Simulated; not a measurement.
# CrF6Mg, r2SCAN: a self-consistent calculation at fixed positions

Program: an electronic-structure code (development build), plane waves with its own PAW datasets. The cell matches entry 1525281 of the Crystallography Open Database, at 0.985 times its volume per atom.

## Input

Lengths are in Å, energies in eV and positions fractional. Keys for the starting density, mixing and convergence are left out.

```yaml
crystal:
  lattice:
    - [2.53225979, 1.46200573, 4.35821258]
    - [-2.53225979, 1.46200573, 4.35821258]
    - [0.0, -2.92400152, 4.35821258]
  atoms:
    - { symbol: Cr, position: [0.0, 0.0, 0.0] }
    - { symbol: F, position: [0.245, 0.655, 0.86] }
    - { symbol: F, position: [0.86, 0.245, 0.655] }
    - { symbol: F, position: [0.655, 0.86, 0.245] }
    - { symbol: F, position: [0.755, 0.345, 0.14] }
    - { symbol: F, position: [0.14, 0.755, 0.345] }
    - { symbol: F, position: [0.345, 0.14, 0.755] }
    - { symbol: Mg, position: [0.5, 0.5, 0.5] }
kpoints:
  mp_grid: { grid: [4, 4, 4], shift: [0.0, 0.0, 0.0] }
magnetization:
  spin_polarized: true
scf:
  occupations: { method: gaussian, width: 0.0267 }
hamiltonian:
  pseudopotentials: { kind: paw }
  xc: r2scan
basis:
  ecutwfc: 500
```

## Result

- Free energy: -10175.5406 eV per cell, -1271.9426 eV per atom (its zero depends on the PAW datasets)
- Energy extrapolated to zero smearing: -10175.5406 eV per cell
- Valence electrons: 66
- k-points at the start of the run: 14
- Spin: collinear
- Total spin moment of the cell: about 2.0 μB

Electrons near each atom are the smooth valence density's integral over a sphere (radii in Å: Cr 1.40, F 0.96, Mg 1.40). The spheres may overlap, only waves up to 11 Å⁻¹ are summed, and the values aren't ionic charges. The spin moments are the program's own, from other spheres that don't overlap.

| Atom | Electrons | Spin moment, μB |
|---|---|---|
| Cr 1 | 14.88 | 1.65 |
| F 2 | 6.77 | 0.01 |
| F 3 | 6.77 | 0.01 |
| F 4 | 6.77 | 0.01 |
| F 5 | 6.77 | 0.01 |
| F 6 | 6.77 | 0.01 |
| F 7 | 6.77 | 0.01 |
| Mg 8 | 10.09 | 0.00 |

Long-wave Fourier components of the smooth valence density, as its integral over the cell times exp(-iG·r), in electrons:

| h k l | d, Å | Re | Im |
|---|---|---|---|
| 1 1 1 | 4.358 | 5.24 | 0.00 |
| 1 0 0 | 4.158 | 4.07 | 0.00 |
| 0 1 0 | 4.158 | 4.07 | 0.00 |
| 0 0 1 | 4.158 | 4.07 | 0.00 |
| 1 0 1 | 3.642 | 24.8 | 0.00 |
| 1 1 0 | 3.642 | 24.8 | 0.00 |
| 0 1 1 | 3.642 | 24.8 | 0.00 |
| 2 1 1 | 2.621 | 8.97 | 0.00 |
| 1 1 2 | 2.621 | 8.97 | 0.00 |
| 1 2 1 | 2.621 | 8.97 | 0.00 |
| 1 -1 0 | 2.532 | 1.61 | 0.00 |
| 0 1 -1 | 2.532 | 1.61 | 0.00 |
| 1 0 -1 | 2.532 | 1.61 | 0.00 |
| 2 2 1 | 2.246 | 0.88 | 0.00 |

This state isn't known to be the ground state.
